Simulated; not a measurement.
# CsBr3Zn4, a composed functional: a self-consistent calculation at fixed positions

Program: an electronic-structure code (development build), plane waves with its own PAW datasets. The cell is a known structure type with other elements put in, then strained and with its atoms displaced. It was generated, and needn't be a real material.

## Input

Lengths are in Å, energies in eV and positions fractional. Keys for the starting density, mixing and convergence are left out.

```yaml
crystal:
  lattice:
    - [4.441491, -0.020003, 0.057927]
    - [-0.020003, 4.487176, -0.000585]
    - [0.14651, -0.001479, 11.435254]
  atoms:
    - { symbol: Cs, position: [0.939386, 0.021946, 0.522648] }
    - { symbol: Br, position: [0.421684, 0.547551, 0.290053] }
    - { symbol: Br, position: [0.535958, 0.499914, 0.71472] }
    - { symbol: Br, position: [0.030157, 0.013998, 0.983124] }
    - { symbol: Zn, position: [0.967858, 0.50989, 0.151402] }
    - { symbol: Zn, position: [0.535031, 0.939113, 0.178952] }
    - { symbol: Zn, position: [0.992201, 0.539497, 0.841032] }
    - { symbol: Zn, position: [0.548389, 0.069437, 0.844813] }
kpoints:
  mp_grid: { grid: [4, 4, 2], shift: [0.5, 0.5, 0.0] }
magnetization:
  spin_polarized: false
scf:
  occupations: { method: fermi_dirac, width: 0.0427 }
  lower_state_search: "off"
hamiltonian:
  pseudopotentials: { kind: paw }
  xc: { exchange: { pbe: 0.73, b88: 0.27 }, correlation: pbesol }
basis:
  ecutwfc: 420
```

## Result

- Free energy: -27373.9819 eV per cell, -3421.7477 eV per atom (its zero depends on the PAW datasets)
- Energy extrapolated to zero smearing: -27373.9665 eV per cell
- Valence electrons: 78
- k-points at the start of the run: 16
- Spin: not polarised

Electrons near each atom are the smooth valence density's integral over a sphere (radii in Å: Cs 1.40, Br 1.40, Zn 1.40). The spheres may overlap, only waves up to 11 Å⁻¹ are summed, and the values aren't ionic charges.

| Atom | Electrons |
|---|---|
| Cs 1 | 6.68 |
| Br 2 | 6.22 |
| Br 3 | 6.17 |
| Br 4 | 6.04 |
| Zn 5 | 11.04 |
| Zn 6 | 11.24 |
| Zn 7 | 11.11 |
| Zn 8 | 11.14 |

Long-wave Fourier components of the smooth valence density, as its integral over the cell times exp(-iG·r), in electrons:

| h k l | d, Å | Re | Im |
|---|---|---|---|
| 0 0 1 | 11.432 | 20.0 | 1.34 |
| 0 0 2 | 5.716 | -17.0 | 0.83 |
| 0 1 0 | 4.487 | -0.66 | 2.83 |
| 1 0 0 | 4.440 | 1.23 | 7.60 |
| 0 1 -1 | 4.177 | -6.75 | 0.77 |
| 0 1 1 | 4.177 | 6.36 | 0.90 |
| 1 0 1 | 4.176 | 0.88 | 3.63 |
| 1 0 -1 | 4.103 | 5.67 | -0.21 |
| 0 0 3 | 3.811 | -31.7 | 5.61 |
| 1 0 2 | 3.551 | 17.5 | -3.17 |
| 0 1 -2 | 3.530 | 7.87 | -4.79 |
| 0 1 2 | 3.529 | 16.0 | -2.38 |
| 1 0 -2 | 3.463 | 12.7 | -0.04 |
| 1 -1 0 | 3.170 | -21.2 | 1.87 |

This state isn't known to be the ground state.
